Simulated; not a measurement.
# Ni2TbP2, PBE: a self-consistent calculation at fixed positions

Program: an electronic-structure code (development build), plane waves with its own PAW datasets. The cell is strained, with displaced atoms. It was generated, and needn't be a real material.

## Input

Lengths are in Å, energies in eV and positions fractional. Keys for the starting density, mixing and convergence are left out.

```yaml
crystal:
  lattice:
    - [0.036311, 3.785697, 0.039301]
    - [3.80163, 0.036311, 0.052746]
    - [1.855166, 1.863463, -4.501871]
  atoms:
    - { symbol: Ni, position: [0.729709, 0.271258, 0.521232] }
    - { symbol: Ni, position: [0.252559, 0.749854, 0.519448] }
    - { symbol: Tb, position: [0.02507, 0.93928, 0.000342] }
    - { symbol: P, position: [0.353757, 0.350926, 0.272518] }
    - { symbol: P, position: [0.613455, 0.633307, 0.712155] }
kpoints:
  mp_grid: { grid: [5, 5, 4], shift: [0.0, 0.5, 0.0] }
magnetization:
  spin_polarized: true
scf:
  occupations: { method: methfessel_paxton, width: 0.0152 }
hamiltonian:
  pseudopotentials: { kind: paw }
  xc: pbe
basis:
  ecutwfc: 420
```

## Result

- Free energy: -23137.8115 eV per cell, -4627.5623 eV per atom (its zero depends on the PAW datasets)
- Energy extrapolated to zero smearing: -23137.8115 eV per cell
- Valence electrons: 65
- k-points at the start of the run: 51
- Spin: collinear
- Total spin moment of the cell: about 5.8 μB

Electrons near each atom are the smooth valence density's integral over a sphere (radii in Å: Ni 1.38, Tb 1.40, P 1.39). The spheres may overlap, only waves up to 11 Å⁻¹ are summed, and the values aren't ionic charges. The spin moments are the program's own, from other spheres that don't overlap.

| Atom | Electrons | Spin moment, μB |
|---|---|---|
| Ni 1 | 18.78 | -0.01 |
| Ni 2 | 18.81 | -0.02 |
| Tb 3 | 16.98 | 5.84 |
| P 4 | 5.24 | -0.02 |
| P 5 | 6.05 | -0.01 |

Long-wave Fourier components of the smooth valence density, as the integral over the cell of the density times exp(-iG·r), in electrons:

| h k l | d, Å | Re | Im |
|---|---|---|---|
| 0 0 1 | 4.546 | -17.7 | 3.96 |
| 0 1 0 | 3.541 | 7.02 | 4.86 |
| 1 0 0 | 3.520 | 7.40 | -2.52 |
| 0 1 1 | 3.472 | 11.0 | 4.08 |
| 1 0 1 | 3.469 | 11.9 | -2.63 |
| 1 1 1 | 2.707 | -12.6 | 6.55 |
| 1 -1 0 | 2.657 | -13.7 | -8.30 |
| 0 1 -1 | 2.402 | 11.9 | 3.61 |
| 1 0 -1 | 2.389 | 12.7 | -1.02 |
| 1 1 0 | 2.362 | 32.6 | 1.71 |
| 1 0 2 | 2.342 | 9.13 | -0.85 |
| 0 1 2 | 2.338 | 8.19 | 4.19 |
| 1 -1 1 | 2.299 | 30.4 | -4.77 |
| 1 1 2 | 2.292 | 30.8 | -4.36 |

This state isn't known to be the ground state. An open f shell has many self-consistent states, and a run often ends in a higher one.
